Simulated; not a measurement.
# Li4Ir4B4, a composed functional: a self-consistent calculation at fixed positions

Program: an electronic-structure code (development build), plane waves with its own PAW datasets. The cell is strained, with displaced atoms. It was generated, and needn't be a real material.

## Input

Lengths are in Å, energies in eV and positions fractional. Keys for the starting density, mixing and convergence are left out.

```yaml
crystal:
  lattice:
    - [-0.02513, 4.864499, 3.13137]
    - [-0.218012, -4.72649, 2.924808]
    - [5.417712, 0.041259, -3.236128]
  atoms:
    - { symbol: Li, position: [0.491275, 0.490155, 0.992578] }
    - { symbol: Li, position: [0.008655, 0.504911, 0.509863] }
    - { symbol: Li, position: [0.001967, 0.511738, 0.004861] }
    - { symbol: Li, position: [0.001322, 0.999885, 0.510583] }
    - { symbol: Ir, position: [0.501332, 0.241748, 0.511262] }
    - { symbol: Ir, position: [0.245629, 0.991397, 0.995079] }
    - { symbol: Ir, position: [0.495691, 0.726865, 0.482225] }
    - { symbol: Ir, position: [0.746224, 0.998104, 0.003585] }
    - { symbol: B, position: [0.199475, 0.305424, 0.249213] }
    - { symbol: B, position: [0.559272, 0.958527, 0.249247] }
    - { symbol: B, position: [0.792822, 0.686705, 0.739101] }
    - { symbol: B, position: [0.452425, 0.055597, 0.749772] }
kpoints:
  mp_grid: { grid: [4, 4, 4], shift: [0.0, 0.5, 0.5] }
magnetization:
  spin_polarized: false
scf:
  occupations: { method: fermi_dirac }
  lower_state_search: "off"
hamiltonian:
  pseudopotentials: { kind: paw }
  xc: { exchange: { b88: 0.31, rpbe: 0.69 }, correlation: lda }
basis:
  ecutwfc: 420
```

## Result

- Free energy: -49667.5749 eV per cell, -4138.9646 eV per atom (its zero depends on the PAW datasets)
- Energy extrapolated to zero smearing: -49667.5477 eV per cell
- Valence electrons: 92
- k-points at the start of the run: 32
- Spin: not polarised

Electrons near each atom are the smooth valence density's integral over a sphere (radii in Å: Li 1.40, Ir 1.40, B 1.15). The spheres may overlap, only waves up to 11 Å⁻¹ are summed, and the values aren't ionic charges.

| Atom | Electrons |
|---|---|
| Li 1 | 2.99 |
| Li 2 | 2.90 |
| Li 3 | 2.94 |
| Li 4 | 2.83 |
| Ir 5 | 16.45 |
| Ir 6 | 16.30 |
| Ir 7 | 16.44 |
| Ir 8 | 16.30 |
| B 9 | 3.38 |
| B 10 | 3.08 |
| B 11 | 3.31 |
| B 12 | 3.05 |

Long-wave Fourier components of the smooth valence density, as its integral over the cell times exp(-iG·r), in electrons:

| h k l | d, Å | Re | Im |
|---|---|---|---|
| 0 0 1 | 5.280 | 0.01 | -0.11 |
| 1 -1 0 | 4.788 | 0.18 | -0.24 |
| 1 0 -1 | 4.766 | 24.6 | -0.45 |
| 0 1 -1 | 4.686 | 24.1 | 0.68 |
| 1 0 0 | 4.595 | -25.0 | -0.37 |
| 0 1 0 | 4.372 | 22.9 | 0.64 |
| 1 -1 1 | 3.627 | 6.26 | -0.03 |
| 1 -1 -1 | 3.472 | -8.37 | 0.07 |
| 1 1 -1 | 3.019 | 0.24 | 0.13 |
| 0 1 -2 | 3.008 | 17.1 | 0.92 |
| 1 0 -2 | 2.982 | -15.2 | 1.03 |
| 1 0 1 | 2.858 | 14.1 | 0.47 |
| 2 -1 0 | 2.778 | -19.0 | -0.41 |
| 2 -1 -1 | 2.776 | -16.9 | -0.81 |

This state isn't known to be the ground state.
